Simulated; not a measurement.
# InK4As2, a composed functional: a self-consistent calculation at fixed positions

Program: an electronic-structure code (development build), plane waves with its own PAW datasets. The cell is a known structure type with other elements put in, at an estimated volume, with no exact symmetry. It was generated, and needn't be a real material.

## Input

Lengths are in Å, energies in eV and positions fractional. Keys for the starting density, mixing and convergence are left out.

```yaml
crystal:
  lattice:
    - [3.05862686, 5.16518308, -0.09446461]
    - [-2.95489391, 5.10529209, -0.06210313]
    - [-0.08356946, -3.56033631, 9.12813309]
  atoms:
    - { symbol: In, position: [0.978843, 0.996767, 0.013346] }
    - { symbol: K, position: [0.367445, 0.385824, 0.119243] }
    - { symbol: K, position: [0.638355, 0.583193, 0.85373] }
    - { symbol: As, position: [0.112254, 0.068673, 0.242023] }
    - { symbol: As, position: [0.90589, 0.921583, 0.762508] }
    - { symbol: K, position: [0.187782, 0.22123, 0.616997] }
    - { symbol: K, position: [0.79414, 0.7769, 0.366475] }
kpoints:
  mp_grid: { grid: [4, 4, 2], shift: [0.5, 0.0, 0.0] }
magnetization:
  spin_polarized: false
scf:
  occupations: { method: fermi_dirac }
  lower_state_search: "off"
hamiltonian:
  pseudopotentials: { kind: paw }
  xc: { exchange: { rpw86: 0.54, b88: 0.46 }, correlation: lyp }
basis:
  ecutwfc: 420
```

## Result

- Free energy: -21590.2164 eV per cell, -3084.3166 eV per atom (its zero depends on the PAW datasets)
- Energy extrapolated to zero smearing: -21590.1586 eV per cell
- Valence electrons: 79
- k-points at the start of the run: 16
- Spin: not polarised

Electrons near each atom are the smooth valence density's integral over a sphere (radii in Å: In 1.40, K 1.40, As 1.40). The spheres may overlap, only waves up to 11 Å⁻¹ are summed, and the values aren't ionic charges.

| Atom | Electrons |
|---|---|
| In 1 | 12.08 |
| K 2 | 7.83 |
| K 3 | 7.84 |
| As 4 | 14.40 |
| As 5 | 14.14 |
| K 6 | 7.82 |
| K 7 | 7.81 |

Long-wave Fourier components of the smooth valence density, as its integral over the cell times exp(-iG·r), in electrons:

| h k l | d, Å | Re | Im |
|---|---|---|---|
| 0 0 1 | 9.072 | 13.3 | -0.68 |
| 1 0 0 | 5.116 | 26.6 | 0.64 |
| 1 1 -1 | 5.072 | 28.6 | 2.26 |
| 0 1 0 | 5.048 | 24.9 | -0.15 |
| 1 0 -1 | 4.925 | 16.1 | 1.31 |
| 0 1 -1 | 4.822 | 10.3 | 2.15 |
| 1 1 0 | 4.755 | 10.9 | 0.63 |
| 0 0 2 | 4.536 | -16.6 | -1.15 |
| 1 1 -2 | 4.158 | -5.35 | 3.87 |
| 1 0 1 | 4.100 | -11.0 | 1.19 |
| 0 1 1 | 4.091 | -4.84 | -2.55 |
| 1 0 -2 | 3.819 | 13.0 | 0.80 |
| 0 1 -2 | 3.750 | 9.12 | -1.17 |
| 1 1 1 | 3.679 | 9.63 | 4.27 |

This state isn't known to be the ground state.
